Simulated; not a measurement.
# IZn, a composed functional: a self-consistent calculation at fixed positions

Program: an electronic-structure code (development build), plane waves with its own PAW datasets. The system is an isolated atom, molecule or cluster in a periodic box.

## Input

Lengths are in Å, energies in eV and positions fractional. Keys for the starting density, mixing and convergence are left out.

```yaml
crystal:
  lattice:
    - [8.56135, 0.0, 0.0]
    - [0.0, 12.509546, 0.0]
    - [0.0, 0.0, 11.201795]
  atoms:
    - { symbol: I, position: [0.997752, 0.817681, 0.660347] }
    - { symbol: Zn, position: [0.978935, 0.011504, 0.703434] }
kpoints:
  mp_grid: { grid: [1, 1, 1], shift: [0.0, 0.0, 0.0] }
magnetization:
  spin_polarized: false
scf:
  occupations: { method: fermi_dirac, width: 0.1061 }
  lower_state_search: "off"
hamiltonian:
  pseudopotentials: { kind: paw }
  xc: { exchange: { slater: 0.73, pbe: 0.27 }, correlation: lyp }
basis:
  ecutwfc: 420
```

## Result

- Free energy: -10589.6078 eV per cell, -5294.8039 eV per atom (its zero depends on the PAW datasets)
- Energy extrapolated to zero smearing: -10589.5343 eV per cell
- Valence electrons: 29
- k-points at the start of the run: 1
- Spin: not polarised

Electrons near each atom are the smooth valence density's integral over a sphere (radii in Å: I 1.40, Zn 1.40). The spheres may overlap, only waves up to 11 Å⁻¹ are summed, and the values aren't ionic charges.

| Atom | Electrons |
|---|---|
| I 1 | 15.06 |
| Zn 2 | 10.92 |

Long-wave Fourier components of the smooth valence density, as its integral over the cell times exp(-iG·r), in electrons:

| h k l | d, Å | Re | Im |
|---|---|---|---|
| 0 1 0 | 12.509 | 18.3 | 14.2 |
| 0 0 1 | 11.202 | -12.0 | 24.8 |
| 1 0 0 | 8.561 | 26.9 | 1.71 |
| 0 1 1 | 8.345 | -18.1 | 8.74 |
| 0 1 -1 | 8.345 | 4.68 | -23.6 |
| 1 1 0 | 7.065 | 17.1 | 14.7 |
| 1 -1 0 | 7.065 | 17.3 | -11.6 |
| 1 0 1 | 6.802 | -12.8 | 22.6 |
| 1 0 -1 | 6.802 | -9.64 | -23.7 |
| 0 2 0 | 6.255 | 0.75 | 9.75 |
| 1 1 1 | 5.976 | -18.2 | 7.79 |
| 1 1 -1 | 5.976 | 5.76 | -22.5 |
| 1 -1 1 | 5.976 | 2.79 | 21.7 |
| 1 -1 -1 | 5.976 | -15.5 | -8.81 |

This state isn't known to be the ground state.
